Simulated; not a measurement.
# Ni2Bi3Ag, PBE: a self-consistent calculation at fixed positions

Program: an electronic-structure code (development build), plane waves with its own PAW datasets. The cell is a crystal's, with a point defect. It was generated, and needn't be a real material.

## Input

Lengths are in Å, energies in eV and positions fractional. Keys for the starting density, mixing and convergence are left out.

```yaml
crystal:
  lattice:
    - [-0.004681, 3.98872, 0.162123]
    - [6.302609, -2.001776, -0.217435]
    - [1.149068, -0.218316, -5.372655]
  atoms:
    - { symbol: Ni, position: [0.226268, 0.459311, 0.635489] }
    - { symbol: Ni, position: [0.767815, 0.547276, 0.35123] }
    - { symbol: Bi, position: [0.415684, 0.834653, 0.301809] }
    - { symbol: Bi, position: [0.572729, 0.164792, 0.701729] }
    - { symbol: Bi, position: [0.164824, 0.316039, 0.181583] }
    - { symbol: Ag, position: [0.838756, 0.675649, 0.829342] }
kpoints:
  mp_grid: { grid: [5, 3, 4], shift: [0.0, 0.0, 0.5] }
magnetization:
  spin_polarized: false
scf:
  occupations: { method: fermi_dirac }
  lower_state_search: "off"
hamiltonian:
  pseudopotentials: { kind: paw }
  xc: pbe
basis:
  ecutwfc: 420
```

## Result

- Free energy: -56459.1027 eV per cell, -9409.8505 eV per atom (its zero depends on the PAW datasets)
- Energy extrapolated to zero smearing: -56459.0412 eV per cell
- Valence electrons: 100
- k-points at the start of the run: 30
- Spin: not polarised

Electrons near each atom are the smooth valence density's integral over a sphere (radii in Å: Ni 1.38, Bi 1.40, Ag 1.40). The spheres may overlap, only waves up to 11 Å⁻¹ are summed, and the values aren't ionic charges.

| Atom | Electrons |
|---|---|
| Ni 1 | 17.70 |
| Ni 2 | 17.74 |
| Bi 3 | 12.86 |
| Bi 4 | 12.85 |
| Bi 5 | 12.81 |
| Ag 6 | 17.94 |

Long-wave Fourier components of the smooth valence density, as its integral over the cell times exp(-iG·r), in electrons:

| h k l | d, Å | Re | Im |
|---|---|---|---|
| 0 1 0 | 6.132 | -32.2 | 4.46 |
| 0 0 1 | 5.333 | -15.0 | 2.91 |
| 0 1 1 | 4.581 | 13.7 | 0.73 |
| 1 0 0 | 3.802 | -0.59 | 3.44 |
| 1 -1 0 | 3.768 | 0.94 | -4.93 |
| 0 1 -1 | 3.631 | 7.47 | 3.74 |
| 1 -1 -1 | 3.316 | 4.34 | -4.33 |
| 1 0 -1 | 3.105 | 9.11 | 1.23 |
| 1 0 1 | 3.087 | 5.21 | 5.64 |
| 0 2 0 | 3.066 | 2.61 | -5.39 |
| 0 2 1 | 2.970 | -1.92 | -4.36 |
| 1 -1 1 | 2.883 | 8.08 | -2.47 |
| 1 1 0 | 2.874 | -30.8 | 0.16 |
| 1 -2 0 | 2.829 | -30.0 | -0.04 |

This state isn't known to be the ground state.
